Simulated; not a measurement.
# O4Cu2Sr2, PBE: a self-consistent calculation at fixed positions

Program: an electronic-structure code (development build), plane waves with its own PAW datasets. The cell is disordered. It was generated, and needn't be a real material.

## Input

Lengths are in Å, energies in eV and positions fractional. Keys for the starting density, mixing and convergence are left out.

```yaml
crystal:
  lattice:
    - [5.580084, -0.799939, 0.015661]
    - [-1.046899, 4.543769, -0.917257]
    - [0.70443, -0.061589, 4.777492]
  atoms:
    - { symbol: O, position: [0.708516, 0.326709, 0.237475] }
    - { symbol: O, position: [0.467693, 0.174492, 0.470298] }
    - { symbol: O, position: [0.871805, 0.634845, 0.817484] }
    - { symbol: O, position: [0.260112, 0.979538, 0.212274] }
    - { symbol: Cu, position: [0.127841, 0.090495, 0.82693] }
    - { symbol: Cu, position: [0.858899, 0.800765, 0.261541] }
    - { symbol: Sr, position: [0.136251, 0.448417, 0.403509] }
    - { symbol: Sr, position: [0.582882, 0.925214, 0.806661] }
kpoints:
  mp_grid: { grid: [4, 4, 4], shift: [0.5, 0.0, 0.5] }
magnetization:
  spin_polarized: false
scf:
  occupations: { method: fermi_dirac }
  lower_state_search: "off"
hamiltonian:
  pseudopotentials: { kind: paw }
  xc: pbe
basis:
  ecutwfc: 420
```

## Result

- Free energy: -22602.9274 eV per cell, -2825.3659 eV per atom (its zero depends on the PAW datasets)
- Energy extrapolated to zero smearing: -22602.8757 eV per cell
- Valence electrons: 82
- k-points at the start of the run: 32
- Spin: not polarised

Electrons near each atom are the smooth valence density's integral over a sphere (radii in Å: O 0.95, Cu 1.40, Sr 1.40). The spheres may overlap, only waves up to 11 Å⁻¹ are summed, and the values aren't ionic charges.

| Atom | Electrons |
|---|---|
| O 1 | 5.51 |
| O 2 | 5.45 |
| O 3 | 5.54 |
| O 4 | 5.53 |
| Cu 5 | 18.45 |
| Cu 6 | 18.55 |
| Sr 7 | 8.15 |
| Sr 8 | 8.15 |

Long-wave Fourier components of the smooth valence density, as its integral over the cell times exp(-iG·r), in electrons:

| h k l | d, Å | Re | Im |
|---|---|---|---|
| 1 0 0 | 5.258 | 18.2 | 1.85 |
| 0 0 1 | 4.682 | 2.13 | -5.77 |
| 0 1 0 | 4.356 | 20.3 | 2.98 |
| 1 -1 0 | 4.087 | 19.5 | -17.1 |
| 1 0 1 | 3.629 | 18.9 | -1.44 |
| 0 1 -1 | 3.559 | -1.70 | -5.79 |
| 1 -1 1 | 3.530 | -0.44 | -0.37 |
| 1 0 -1 | 3.377 | -8.06 | 1.00 |
| 0 1 1 | 2.915 | 18.7 | 9.32 |
| 1 1 0 | 2.913 | -15.9 | -1.23 |
| 1 -1 -1 | 2.766 | 13.3 | -4.31 |
| 2 -1 0 | 2.679 | 24.0 | -5.14 |
| 2 0 0 | 2.629 | -5.87 | -3.42 |
| 1 1 -1 | 2.582 | -15.4 | -12.9 |

This state isn't known to be the ground state.
